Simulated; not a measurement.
# MgO2H2Be2Sb2, r2SCAN: a self-consistent calculation at fixed positions

Program: an electronic-structure code (development build), plane waves with its own PAW datasets. The cell is a stack of two films. It was generated, and needn't be a real material.

## Input

Lengths are in Å, energies in eV and positions fractional. Keys for the starting density, mixing and convergence are left out.

```yaml
crystal:
  lattice:
    - [3.415421, 0.036445, -0.005122]
    - [-1.676149, 2.951487, -0.056163]
    - [-0.017724, -0.234664, 11.870599]
  atoms:
    - { symbol: Mg, position: [0.86921, 0.788793, 0.033487] }
    - { symbol: O, position: [0.205247, 0.45147, 0.285791] }
    - { symbol: O, position: [0.540222, 0.121311, 0.107608] }
    - { symbol: H, position: [0.235165, 0.43058, 0.223107] }
    - { symbol: H, position: [0.517496, 0.143799, 0.169009] }
    - { symbol: Be, position: [0.816813, 0.266128, 0.429796] }
    - { symbol: Be, position: [0.496213, 0.606201, 0.74353] }
    - { symbol: Sb, position: [0.141229, 0.925415, 0.587326] }
    - { symbol: Sb, position: [0.815104, 0.270943, 0.899522] }
kpoints:
  mp_grid: { grid: [6, 6, 2], shift: [0.5, 0.5, 0.0] }
magnetization:
  spin_polarized: false
scf:
  occupations: { method: methfessel_paxton, width: 0.0203 }
  lower_state_search: "off"
hamiltonian:
  pseudopotentials: { kind: paw }
  xc: r2scan
basis:
  ecutwfc: 500
```

## Result

- Free energy: -16272.6023 eV per cell, -1808.0669 eV per atom (its zero depends on the PAW datasets)
- Energy extrapolated to zero smearing: -16272.6023 eV per cell
- Valence electrons: 58
- k-points at the start of the run: 36
- Spin: not polarised

Electrons near each atom are the smooth valence density's integral over a sphere (radii in Å: Mg 1.40, O 0.95, H 0.66, Be 1.31, Sb 1.40). The spheres may overlap, only waves up to 11 Å⁻¹ are summed, and the values aren't ionic charges.

| Atom | Electrons |
|---|---|
| Mg 1 | 9.64 |
| O 2 | 6.00 |
| O 3 | 6.15 |
| H 4 | 1.81 |
| H 5 | 1.88 |
| Be 6 | 1.21 |
| Be 7 | 1.56 |
| Sb 8 | 13.14 |
| Sb 9 | 13.46 |

Long-wave Fourier components of the smooth valence density, as its integral over the cell times exp(-iG·r), in electrons:

| h k l | d, Å | Re | Im |
|---|---|---|---|
| 0 0 1 | 11.864 | 11.0 | 3.78 |
| 0 0 2 | 5.932 | 12.0 | -5.77 |
| 0 0 3 | 3.954 | 3.71 | 15.0 |
| 1 0 0 | 2.987 | 10.1 | 3.11 |
| 0 1 0 | 2.967 | 6.78 | -3.14 |
| 0 0 4 | 2.966 | -8.01 | -11.6 |
| 1 -1 0 | 2.933 | -4.44 | -6.71 |
| 1 0 -1 | 2.912 | 2.80 | 13.4 |
| 0 1 -1 | 2.906 | -2.50 | -10.7 |
| 1 0 1 | 2.882 | -5.19 | 23.9 |
| 1 -1 1 | 2.859 | -0.03 | 0.54 |
| 0 1 1 | 2.852 | -1.90 | -0.67 |
| 1 -1 -1 | 2.836 | -10.3 | 5.03 |
| 0 1 -2 | 2.697 | -1.71 | 18.7 |

This state isn't known to be the ground state.
